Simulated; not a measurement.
# Pb2Pd4Ba4, HSE06: a self-consistent calculation at fixed positions

Program: an electronic-structure code (development build), plane waves with its own PAW datasets. The cell is a known structure type with other elements put in, then strained and with its atoms displaced. It was generated, and needn't be a real material.

## Input

Lengths are in Å, energies in eV and positions fractional. Keys for the starting density, mixing and convergence are left out.

```yaml
crystal:
  lattice:
    - [8.185805, 0.160351, -0.283504]
    - [0.160351, 8.306512, -0.409868]
    - [-0.135532, -0.195942, 3.839491]
  atoms:
    - { symbol: Pb, position: [0.004522, 0.998595, 0.989312] }
    - { symbol: Pb, position: [0.504715, 0.50879, 0.008097] }
    - { symbol: Pd, position: [0.37054, 0.867851, 0.994681] }
    - { symbol: Pd, position: [0.126805, 0.380172, 0.99284] }
    - { symbol: Pd, position: [0.629179, 0.127839, 0.984416] }
    - { symbol: Pd, position: [0.880946, 0.620593, 0.000266] }
    - { symbol: Ba, position: [0.185038, 0.666824, 0.465206] }
    - { symbol: Ba, position: [0.312426, 0.159218, 0.521324] }
    - { symbol: Ba, position: [0.82309, 0.315061, 0.503323] }
    - { symbol: Ba, position: [0.68196, 0.81899, 0.501954] }
kpoints:
  mp_grid: { grid: [1, 1, 3], shift: [0, 0, 0] }
magnetization:
  spin_polarized: false
scf:
  occupations: { method: fermi_dirac, width: 0.016 }
hamiltonian:
  pseudopotentials: { kind: paw }
  xc: hse06
basis:
  ecutwfc: 420
```

## Result

The hybrid ran on the mesh above. Its free energy and density were then corrected to a 3×2×5 mesh, by adding the change that a PBE run showed between the two meshes.

- Free energy: -75543.3023 eV per cell, -7554.3302 eV per atom (its zero depends on the PAW datasets)
- Valence electrons: 140
- k-points at the start of the run: 2
- Spin: not polarised

Electrons near each atom are the smooth valence density's integral over a sphere (radii in Å: Pb 1.40, Pd 1.40, Ba 1.40). The spheres may overlap, only waves up to 11 Å⁻¹ are summed, and the values aren't ionic charges.

| Atom | Electrons |
|---|---|
| Pb 1 | 12.06 |
| Pb 2 | 12.05 |
| Pd 3 | 17.37 |
| Pd 4 | 17.38 |
| Pd 5 | 17.34 |
| Pd 6 | 17.36 |
| Ba 7 | 7.50 |
| Ba 8 | 7.47 |
| Ba 9 | 7.48 |
| Ba 10 | 7.47 |

Long-wave Fourier components of the smooth valence density, as its integral over the cell times exp(-iG·r), in electrons:

| h k l | d, Å | Re | Im |
|---|---|---|---|
| 0 1 0 | 8.271 | -0.93 | 1.31 |
| 1 0 0 | 8.167 | 1.31 | -0.90 |
| 1 1 0 | 5.912 | -12.2 | -1.30 |
| 1 -1 0 | 5.716 | -15.6 | 1.03 |
| 0 2 0 | 4.136 | 7.34 | -2.51 |
| 2 0 0 | 4.084 | 4.48 | -1.07 |
| 0 0 1 | 3.819 | 53.9 | 2.30 |
| 1 2 0 | 3.741 | 26.4 | -0.46 |
| 2 1 0 | 3.712 | -27.5 | 1.62 |
| 1 -2 0 | 3.640 | -22.2 | -2.03 |
| 2 -1 0 | 3.614 | 23.6 | -0.89 |
| 0 1 -1 | 3.604 | -3.97 | -1.76 |
| 1 0 -1 | 3.552 | 1.21 | -0.14 |
| 1 1 -1 | 3.397 | -4.24 | 1.82 |

This state isn't known to be the ground state.
